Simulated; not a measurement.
# Rb3Hg3Sb2, PBE: a self-consistent calculation at fixed positions

Program: an electronic-structure code (development build), plane waves with its own PAW datasets. The cell is a known structure type with other elements put in, at an estimated volume. It was generated, and needn't be a real material.

## Input

Lengths are in Å, energies in eV and positions fractional. Keys for the starting density, mixing and convergence are left out.

```yaml
crystal:
  lattice:
    - [3.302209, 5.719592, 0.0]
    - [-3.302209, 5.719592, 0.0]
    - [-3.302209, 1.906527, 7.411135]
  atoms:
    - { symbol: Rb, position: [0.5, 0.0, 0.5] }
    - { symbol: Rb, position: [0.0813, 0.8374, 0.2439] }
    - { symbol: Rb, position: [0.9187, 0.1626, 0.7561] }
    - { symbol: Hg, position: [0.5, 0.5, 0.0] }
    - { symbol: Hg, position: [0.0, 0.5, 0.0] }
    - { symbol: Hg, position: [0.5, 0.0, 0.0] }
    - { symbol: Sb, position: [0.2471, 0.5058, 0.7413] }
    - { symbol: Sb, position: [0.7529, 0.4942, 0.2587] }
kpoints:
  mp_grid: { grid: [3, 4, 3], shift: [0.0, 0.0, 0.5] }
magnetization:
  spin_polarized: false
scf:
  occupations: { method: fermi_dirac }
  lower_state_search: "off"
hamiltonian:
  pseudopotentials: { kind: paw }
  xc: pbe
basis:
  ecutwfc: 420
```

## Result

- Free energy: -64211.9319 eV per cell, -8026.4915 eV per atom (its zero depends on the PAW datasets)
- Energy extrapolated to zero smearing: -64211.8212 eV per cell
- Valence electrons: 117
- k-points at the start of the run: 19
- Spin: not polarised

Electrons near each atom are the smooth valence density's integral over a sphere (radii in Å: Rb 1.40, Hg 1.40, Sb 1.40). The spheres may overlap, only waves up to 11 Å⁻¹ are summed, and the values aren't ionic charges.

| Atom | Electrons |
|---|---|
| Rb 1 | 7.44 |
| Rb 2 | 7.48 |
| Rb 3 | 7.48 |
| Hg 4 | 18.66 |
| Hg 5 | 18.65 |
| Hg 6 | 18.66 |
| Sb 7 | 13.17 |
| Sb 8 | 13.17 |

Long-wave Fourier components of the smooth valence density, as its integral over the cell times exp(-iG·r), in electrons:

| h k l | d, Å | Re | Im |
|---|---|---|---|
| 0 0 1 | 7.411 | 46.6 | 0.00 |
| 1 0 0 | 5.539 | -11.6 | 0.00 |
| 1 1 0 | 5.539 | -11.7 | 0.00 |
| 0 1 1 | 5.539 | -11.6 | 0.00 |
| 1 0 -1 | 5.086 | -27.8 | 0.00 |
| 0 1 0 | 5.086 | -27.8 | 0.00 |
| 1 1 1 | 5.086 | -27.8 | 0.00 |
| 1 1 -1 | 3.986 | 6.96 | 0.00 |
| 1 0 1 | 3.986 | 6.94 | 0.00 |
| 0 1 2 | 3.986 | 6.95 | 0.00 |
| 0 0 2 | 3.706 | 17.6 | 0.00 |
| 1 0 -2 | 3.511 | -25.2 | 0.00 |
| 1 1 2 | 3.511 | -25.2 | 0.00 |
| 0 1 -1 | 3.511 | -25.2 | 0.00 |

This state isn't known to be the ground state.
